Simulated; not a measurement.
# YbS2Cs, a composed functional: a self-consistent calculation at fixed positions

Program: an electronic-structure code (development build), plane waves with its own PAW datasets. The cell is a known structure type with other elements put in, at an estimated volume. It was generated, and needn't be a real material.

## Input

Lengths are in Å, energies in eV and positions fractional. Keys for the starting density, mixing and convergence are left out.

```yaml
crystal:
  lattice:
    - [2.02732, 3.51142, 0.0]
    - [-2.02732, 3.51142, 0.0]
    - [-2.02732, 1.17047, 7.498037]
  atoms:
    - { symbol: Yb, position: [0.5, 0.0, 0.5] }
    - { symbol: S, position: [0.2319, 0.5362, 0.6957] }
    - { symbol: S, position: [0.7681, 0.4638, 0.3043] }
    - { symbol: Cs, position: [0.0, 0.0, 0.0] }
kpoints:
  mp_grid: { grid: [5, 5, 3], shift: [0.0, 0.0, 0.0] }
magnetization:
  spin_polarized: false
scf:
  occupations: { method: gaussian, width: 0.1626 }
  lower_state_search: "off"
hamiltonian:
  pseudopotentials: { kind: paw }
  xc: { exchange: { pbe: 0.73, rpw86: 0.27 }, correlation: pbesol }
basis:
  ecutwfc: 420
```

## Result

- Free energy: -21346.9811 eV per cell, -5336.7453 eV per atom (its zero depends on the PAW datasets)
- Energy extrapolated to zero smearing: -21346.9369 eV per cell
- Valence electrons: 45
- k-points at the start of the run: 24
- Spin: not polarised

Electrons near each atom are the smooth valence density's integral over a sphere (radii in Å: Yb 1.40, S 1.32, Cs 1.40). The spheres may overlap, only waves up to 11 Å⁻¹ are summed, and the values aren't ionic charges.

| Atom | Electrons |
|---|---|
| Yb 1 | 21.97 |
| S 2 | 5.37 |
| S 3 | 5.37 |
| Cs 4 | 6.75 |

Long-wave Fourier components of the smooth valence density, as the integral over the cell of the density times exp(-iG·r), in electrons:

| h k l | d, Å | Re | Im |
|---|---|---|---|
| 0 0 1 | 7.498 | -18.4 | 0.00 |
| 0 0 2 | 3.749 | 16.9 | 0.00 |
| 0 1 1 | 3.469 | -13.0 | 0.00 |
| 1 1 0 | 3.469 | -13.0 | 0.00 |
| 1 0 0 | 3.469 | -13.0 | 0.00 |
| 0 1 0 | 3.352 | 14.8 | 0.00 |
| 1 1 1 | 3.352 | 14.8 | 0.00 |
| 1 0 -1 | 3.352 | 14.8 | 0.00 |
| 0 1 2 | 2.978 | 24.1 | 0.00 |
| 1 1 -1 | 2.978 | 24.1 | 0.00 |
| 1 0 1 | 2.978 | 24.1 | 0.00 |
| 0 1 -1 | 2.768 | -10.6 | 0.00 |
| 1 1 2 | 2.768 | -10.6 | 0.00 |
| 1 0 -2 | 2.768 | -10.6 | 0.00 |

This state isn't known to be the ground state.
